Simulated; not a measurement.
# TbGe6Mn6, a composed functional: a self-consistent calculation at fixed positions

Program: an electronic-structure code (development build), plane waves with its own PAW datasets. The cell is a known structure type with other elements put in, then strained and with its atoms displaced. It was generated, and needn't be a real material.

## Input

Lengths are in Å, energies in eV and positions fractional. Keys for the starting density, mixing and convergence are left out.

```yaml
crystal:
  lattice:
    - [2.591118, 4.486664, 0.001544]
    - [-2.589467, 4.485711, -7.2e-05]
    - [0.002636, 0.001387, 8.453224]
  atoms:
    - { symbol: Tb, position: [0.99942, 0.044832, 0.012062] }
    - { symbol: Ge, position: [0.263869, 0.321915, 0.496219] }
    - { symbol: Ge, position: [0.679838, 0.57597, 0.497883] }
    - { symbol: Ge, position: [0.377408, 0.295656, 0.048999] }
    - { symbol: Ge, position: [0.689771, 0.644775, 0.012827] }
    - { symbol: Ge, position: [0.961182, 0.940988, 0.676076] }
    - { symbol: Ge, position: [0.00876, 0.087154, 0.348076] }
    - { symbol: Mn, position: [0.534924, 0.445853, 0.731291] }
    - { symbol: Mn, position: [0.45473, 0.984647, 0.741236] }
    - { symbol: Mn, position: [0.04274, 0.491882, 0.742847] }
    - { symbol: Mn, position: [0.044559, 0.423095, 0.259233] }
    - { symbol: Mn, position: [0.502953, 0.031596, 0.231869] }
    - { symbol: Mn, position: [0.472443, 0.512396, 0.271268] }
kpoints:
  mp_grid: { grid: [4, 4, 2], shift: [0.0, 0.0, 0.0] }
magnetization:
  spin_polarized: false
scf:
  occupations: { method: fermi_dirac, width: 0.0839 }
hamiltonian:
  pseudopotentials: { kind: paw }
  xc: { exchange: r2scan, correlation: pbe }
basis:
  ecutwfc: 500
```

## Result

- Free energy: -59176.4914 eV per cell, -4552.0378 eV per atom (its zero depends on the PAW datasets)
- Energy extrapolated to zero smearing: -59176.2767 eV per cell
- Valence electrons: 193
- k-points at the start of the run: 20
- Spin: not polarised

Electrons near each atom are the smooth valence density's integral over a sphere (radii in Å: Tb 1.40, Ge 1.40, Mn 1.40). The spheres may overlap, only waves up to 11 Å⁻¹ are summed, and the values aren't ionic charges.

| Atom | Electrons |
|---|---|
| Tb 1 | 16.93 |
| Ge 2 | 13.42 |
| Ge 3 | 13.28 |
| Ge 4 | 13.86 |
| Ge 5 | 13.11 |
| Ge 6 | 13.19 |
| Ge 7 | 13.65 |
| Mn 8 | 14.68 |
| Mn 9 | 14.58 |
| Mn 10 | 14.87 |
| Mn 11 | 15.64 |
| Mn 12 | 15.37 |
| Mn 13 | 14.91 |

Long-wave Fourier components of the smooth valence density, as the integral over the cell of the density times exp(-iG·r), in electrons:

| h k l | d, Å | Re | Im |
|---|---|---|---|
| 0 0 1 | 8.453 | -0.89 | -5.78 |
| 1 0 0 | 4.487 | -6.04 | -5.73 |
| 1 1 0 | 4.486 | -11.9 | -8.36 |
| 0 1 0 | 4.486 | -14.1 | -24.1 |
| 0 0 2 | 4.227 | -26.0 | -11.7 |
| 1 0 1 | 3.965 | -8.13 | 6.62 |
| 1 1 1 | 3.963 | -6.47 | 4.82 |
| 0 1 -1 | 3.963 | 27.8 | -0.35 |
| 1 0 -1 | 3.962 | 3.39 | 0.74 |
| 1 1 -1 | 3.962 | 8.03 | -0.09 |
| 0 1 1 | 3.962 | -2.05 | 3.21 |
| 1 0 2 | 3.078 | 9.49 | 17.3 |
| 1 1 2 | 3.077 | 20.0 | -5.40 |
| 0 1 -2 | 3.077 | -1.44 | 4.39 |

This state isn't known to be the ground state. Spin polarisation was switched off, and a magnetic state may lie much lower.
